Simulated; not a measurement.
# Cu3Zn2Si2S8, r2SCAN: a self-consistent calculation at fixed positions

Program: an electronic-structure code (development build), plane waves with its own PAW datasets. The cell is a crystal's, with a point defect. It was generated, and needn't be a real material.

## Input

Lengths are in Å, energies in eV and positions fractional. Keys for the starting density, mixing and convergence are left out.

```yaml
crystal:
  lattice:
    - [7.57319, 0.074773, 0.00708]
    - [0.064345, 6.455785, 0.028882]
    - [0.005844, 0.027706, 6.105219]
  atoms:
    - { symbol: Cu, position: [0.24341, 0.154885, 0.322829] }
    - { symbol: Cu, position: [0.244549, 0.828942, 0.835234] }
    - { symbol: Cu, position: [0.752017, 0.864266, 0.842405] }
    - { symbol: Zn, position: [0.02356, 0.324407, 0.834309] }
    - { symbol: Zn, position: [0.516142, 0.664697, 0.366046] }
    - { symbol: Si, position: [0.97935, 0.661144, 0.361691] }
    - { symbol: Si, position: [0.519508, 0.274726, 0.84758] }
    - { symbol: S, position: [0.985289, 0.394478, 0.454056] }
    - { symbol: S, position: [0.514394, 0.604647, 0.940995] }
    - { symbol: S, position: [0.022219, 0.676138, 0.967023] }
    - { symbol: S, position: [0.519678, 0.330102, 0.507947] }
    - { symbol: S, position: [0.245135, 0.171718, 0.959221] }
    - { symbol: S, position: [0.257585, 0.857672, 0.462995] }
    - { symbol: S, position: [0.708359, 0.152247, 0.948894] }
    - { symbol: S, position: [0.774153, 0.797638, 0.443607] }
kpoints:
  mp_grid: { grid: [3, 3, 3], shift: [0.5, 0.0, 0.0] }
magnetization:
  spin_polarized: false
scf:
  occupations: { method: fermi_dirac }
  lower_state_search: "off"
hamiltonian:
  pseudopotentials: { kind: paw }
  xc: r2scan
basis:
  ecutwfc: 500
```

## Result

- Free energy: -35072.9406 eV per cell, -2338.1960 eV per atom (its zero depends on the PAW datasets)
- Energy extrapolated to zero smearing: -35072.8342 eV per cell
- Valence electrons: 137
- k-points at the start of the run: 14
- Spin: not polarised

Electrons near each atom are the smooth valence density's integral over a sphere (radii in Å: Cu 1.40, Zn 1.40, Si 1.40, S 1.32). The spheres may overlap, only waves up to 11 Å⁻¹ are summed, and the values aren't ionic charges.

| Atom | Electrons |
|---|---|
| Cu 1 | 18.70 |
| Cu 2 | 18.78 |
| Cu 3 | 18.74 |
| Zn 4 | 11.43 |
| Zn 5 | 11.36 |
| Si 6 | 4.61 |
| Si 7 | 4.63 |
| S 8 | 5.74 |
| S 9 | 5.39 |
| S 10 | 5.48 |
| S 11 | 5.47 |
| S 12 | 5.65 |
| S 13 | 5.51 |
| S 14 | 6.05 |
| S 15 | 5.80 |

Long-wave Fourier components of the smooth valence density, as its integral over the cell times exp(-iG·r), in electrons:

| h k l | d, Å | Re | Im |
|---|---|---|---|
| 1 0 0 | 7.572 | 0.76 | -17.0 |
| 0 1 0 | 6.455 | 14.8 | 13.8 |
| 0 0 1 | 6.105 | 8.61 | 17.0 |
| 1 1 0 | 4.961 | -13.9 | -17.8 |
| 1 -1 0 | 4.865 | 14.3 | 1.43 |
| 1 0 1 | 4.757 | -4.23 | 15.3 |
| 1 0 -1 | 4.749 | 20.4 | -4.50 |
| 0 1 1 | 4.455 | -8.13 | 14.0 |
| 0 1 -1 | 4.416 | 24.8 | -0.93 |
| 1 1 1 | 3.865 | -9.15 | 20.2 |
| 1 1 -1 | 3.835 | 16.0 | 1.05 |
| 1 -1 -1 | 3.815 | 1.45 | 25.5 |
| 1 -1 1 | 3.794 | -19.9 | -12.7 |
| 2 0 0 | 3.786 | -26.3 | -9.13 |

This state isn't known to be the ground state.
